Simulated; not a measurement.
# Rb4Se6Ge2, PBE: a self-consistent calculation at fixed positions

Program: an electronic-structure code (development build), plane waves with its own PAW datasets. The cell is strained, with displaced atoms. It was generated, and needn't be a real material.

## Input

Lengths are in Å, energies in eV and positions fractional. Keys for the starting density, mixing and convergence are left out.

```yaml
crystal:
  lattice:
    - [-0.011522, 7.082293, -0.003629]
    - [6.90563, -3.55236, -0.00036]
    - [-1.295625, 3.547438, -8.129603]
  atoms:
    - { symbol: Rb, position: [0.793083, 0.432131, 0.820824] }
    - { symbol: Rb, position: [0.189827, 0.566464, 0.185148] }
    - { symbol: Se, position: [0.124772, 0.831363, 0.600226] }
    - { symbol: Se, position: [0.877411, 0.177484, 0.39719] }
    - { symbol: Ge, position: [0.12505, 0.021804, 0.815063] }
    - { symbol: Ge, position: [0.858203, 0.942644, 0.187533] }
    - { symbol: Se, position: [0.31413, 0.002102, 0.001232] }
    - { symbol: Se, position: [0.718134, 0.98459, 0.007173] }
    - { symbol: Rb, position: [0.573037, 0.781189, 0.63457] }
    - { symbol: Rb, position: [0.403227, 0.192286, 0.369991] }
    - { symbol: Se, position: [0.276421, 0.349337, 0.76507] }
    - { symbol: Se, position: [0.723985, 0.630411, 0.231156] }
kpoints:
  mp_grid: { grid: [3, 3, 3], shift: [0.5, 0.5, 0.5] }
magnetization:
  spin_polarized: false
scf:
  occupations: { method: fermi_dirac }
  lower_state_search: "off"
hamiltonian:
  pseudopotentials: { kind: paw }
  xc: pbe
basis:
  ecutwfc: 420
```

## Result

- Free energy: -54482.7081 eV per cell, -4540.2257 eV per atom (its zero depends on the PAW datasets)
- Energy extrapolated to zero smearing: -54482.7072 eV per cell
- Valence electrons: 160
- k-points at the start of the run: 14
- Spin: not polarised

Electrons near each atom are the smooth valence density's integral over a sphere (radii in Å: Rb 1.40, Se 1.40, Ge 1.40). The spheres may overlap, only waves up to 11 Å⁻¹ are summed, and the values aren't ionic charges.

| Atom | Electrons |
|---|---|
| Rb 1 | 7.45 |
| Rb 2 | 7.45 |
| Se 3 | 15.37 |
| Se 4 | 15.17 |
| Ge 5 | 13.32 |
| Ge 6 | 13.24 |
| Se 7 | 14.92 |
| Se 8 | 15.04 |
| Rb 9 | 7.46 |
| Rb 10 | 7.47 |
| Se 11 | 15.04 |
| Se 12 | 15.10 |

Long-wave Fourier components of the smooth valence density, as its integral over the cell times exp(-iG·r), in electrons:

| h k l | d, Å | Re | Im |
|---|---|---|---|
| 0 0 1 | 8.128 | 15.2 | -0.99 |
| 0 1 0 | 6.815 | 39.4 | 2.60 |
| 1 -1 1 | 6.018 | 18.7 | 1.43 |
| 1 0 0 | 6.000 | 16.2 | 0.86 |
| 1 -1 0 | 5.729 | 24.1 | -2.50 |
| 1 0 1 | 5.720 | 31.2 | 2.04 |
| 0 1 -1 | 5.678 | 9.27 | 1.50 |
| 0 1 1 | 4.861 | 24.2 | 3.04 |
| 1 -1 2 | 4.263 | -37.9 | 1.11 |
| 1 0 -1 | 4.254 | -47.2 | 2.57 |
| 0 0 2 | 4.064 | -15.8 | -1.28 |
| 1 -1 -1 | 3.965 | -8.91 | -0.97 |
| 1 0 2 | 3.965 | -11.3 | 1.26 |
| 1 -2 1 | 3.843 | 14.2 | 1.66 |

This state isn't known to be the ground state.
